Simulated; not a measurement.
# Eu2Co2P2F2, PBE +U: a self-consistent calculation at fixed positions

Program: an electronic-structure code (development build), plane waves with its own PAW datasets. The cell is a known structure type with other elements put in, at an estimated volume. It was generated, and needn't be a real material.

## Input

Lengths are in Å, energies in eV and positions fractional. Keys for the starting density, mixing and convergence are left out.

```yaml
crystal:
  lattice:
    - [4.00410973, 0.0, 0.0]
    - [0.0, 4.00410973, 0.0]
    - [0.0, 0.0, 8.89485294]
  atoms:
    - { symbol: Eu, position: [0.5, 0.0, 0.16119] }
    - { symbol: Eu, position: [0.0, 0.5, 0.83881] }
    - { symbol: Co, position: [0.0, 0.0, 0.5] }
    - { symbol: Co, position: [0.5, 0.5, 0.5] }
    - { symbol: P, position: [0.0, 0.5, 0.3411] }
    - { symbol: P, position: [0.5, 0.0, 0.6589] }
    - { symbol: F, position: [0.0, 0.0, 0.0] }
    - { symbol: F, position: [0.5, 0.5, 0.0] }
kpoints:
  mp_grid: { grid: [5, 5, 2], shift: [0.0, 0.0, 0.0] }
magnetization:
  spin_polarized: true
scf:
  occupations: { method: gaussian, width: 0.0391 }
hamiltonian:
  pseudopotentials: { kind: paw }
  xc: pbe
  hubbard:
    projectors: all-electron-ortho-atomic
    sites:
      - { species: Co, l: d, u_eff: 5.72 }
      - { species: Eu, l: f, u_eff: 3.5 }
basis:
  ecutwfc: 420
```

## Result

- Free energy: -30916.4753 eV per cell, -3864.5594 eV per atom (its zero depends on the PAW datasets)
- Energy extrapolated to zero smearing: -30916.4728 eV per cell
- Valence electrons: 92
- k-points at the start of the run: 12
- Spin: collinear
- Total spin moment of the cell: about 9.4 μB

Electrons near each atom are the smooth valence density's integral over a sphere (radii in Å: Eu 1.40, Co 1.39, P 1.39, F 0.96). The spheres may overlap, only waves up to 11 Å⁻¹ are summed, and the values aren't ionic charges. The spin moments are the program's own, from other spheres that don't overlap.

| Atom | Electrons | Spin moment, μB |
|---|---|---|
| Eu 1 | 14.81 | 6.64 |
| Eu 2 | 14.81 | 6.64 |
| Co 3 | 16.41 | -1.97 |
| Co 4 | 16.41 | -1.97 |
| P 5 | 4.56 | -0.06 |
| P 6 | 4.56 | -0.06 |
| F 7 | 6.73 | -0.01 |
| F 8 | 6.73 | -0.01 |

Long-wave Fourier components of the smooth valence density, as its integral over the cell times exp(-iG·r), in electrons:

| h k l | d, Å | Re | Im |
|---|---|---|---|
| 0 0 1 | 8.895 | -7.34 | 0.00 |
| 0 0 2 | 4.447 | 27.9 | 0.00 |
| 0 1 1 | 3.651 | 0.00 | -14.9 |
| 0 1 -1 | 3.651 | 0.00 | 14.9 |
| 1 0 1 | 3.651 | 0.00 | 14.9 |
| 1 0 -1 | 3.651 | 0.00 | -14.9 |
| 0 1 2 | 2.976 | 0.00 | -20.6 |
| 0 1 -2 | 2.976 | 0.00 | 20.6 |
| 1 0 2 | 2.976 | 0.00 | 20.6 |
| 1 0 -2 | 2.976 | 0.00 | -20.6 |
| 0 0 3 | 2.965 | -29.9 | 0.00 |
| 1 1 0 | 2.831 | 13.3 | 0.00 |
| 1 -1 0 | 2.831 | 13.3 | 0.00 |
| 1 1 1 | 2.698 | -21.3 | 0.00 |

This state isn't known to be the ground state.
